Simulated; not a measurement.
# Ru4La2, HSE06: a self-consistent calculation at fixed positions

Program: an electronic-structure code (development build), plane waves with its own PAW datasets. The cell is a known structure type with other elements put in, at an estimated volume. It was generated, and needn't be a real material.

## Input

Lengths are in Å, energies in eV and positions fractional. Keys for the starting density, mixing and convergence are left out.

```yaml
crystal:
  lattice:
    - [0.0, 3.83464, 3.83464]
    - [3.83464, 0.0, 3.83464]
    - [3.83464, 3.83464, 0.0]
  atoms:
    - { symbol: Ru, position: [0.625, 0.625, 0.625], spin: 2.0 }
    - { symbol: Ru, position: [0.125, 0.625, 0.625], spin: 2.0 }
    - { symbol: Ru, position: [0.625, 0.625, 0.125], spin: 2.0 }
    - { symbol: Ru, position: [0.625, 0.125, 0.625], spin: 2.0 }
    - { symbol: La, position: [0.0, 0.0, 0.0] }
    - { symbol: La, position: [0.25, 0.25, 0.25] }
kpoints:
  mp_grid: { grid: [4, 4, 4], shift: [0, 0, 0] }
magnetization:
  spin_polarized: true
scf:
  occupations: { method: fermi_dirac }
hamiltonian:
  pseudopotentials: { kind: paw }
  xc: hse06
basis:
  ecutwfc: 420
```

## Result

- Free energy: -36030.9215 eV per cell, -6005.1536 eV per atom (its zero depends on the PAW datasets)
- Energy extrapolated to zero smearing: -36030.8435 eV per cell
- Valence electrons: 86
- k-points at the start of the run: 8
- Spin: collinear
- Total spin moment of the cell: about 4.0 μB

Electrons near each atom are the smooth valence density's integral over a sphere (radii in Å: Ru 1.40, La 1.40). The spheres may overlap, only waves up to 11 Å⁻¹ are summed, and the values aren't ionic charges. The spin moments are the program's own, from other spheres that don't overlap.

| Atom | Electrons | Spin moment, μB |
|---|---|---|
| Ru 1 | 15.22 | 1.12 |
| Ru 2 | 15.22 | 1.12 |
| Ru 3 | 15.22 | 1.12 |
| Ru 4 | 15.22 | 1.12 |
| La 5 | 8.36 | -0.15 |
| La 6 | 8.36 | -0.15 |

Long-wave Fourier components of the smooth valence density, as its integral over the cell times exp(-iG·r), in electrons:

| h k l | d, Å | Re | Im |
|---|---|---|---|
| 0 1 0 | 4.428 | -11.1 | 11.1 |
| 1 0 0 | 4.428 | -11.1 | 11.1 |
| 0 0 1 | 4.428 | -11.1 | 11.1 |
| 1 1 1 | 4.428 | -11.1 | -11.1 |
| 1 -1 0 | 2.712 | 6.41 | 0.00 |
| 0 1 -1 | 2.712 | 6.41 | 0.00 |
| 1 0 -1 | 2.712 | 6.41 | 0.00 |
| 1 1 2 | 2.712 | 6.41 | 0.00 |
| 1 2 1 | 2.712 | 6.41 | 0.00 |
| 2 1 1 | 2.712 | 6.41 | 0.00 |
| 0 1 2 | 2.312 | 12.4 | 12.4 |
| 0 2 1 | 2.312 | 12.4 | 12.4 |
| 1 0 2 | 2.312 | 12.4 | 12.4 |
| 1 1 -1 | 2.312 | 12.4 | -12.4 |

This state isn't known to be the ground state.
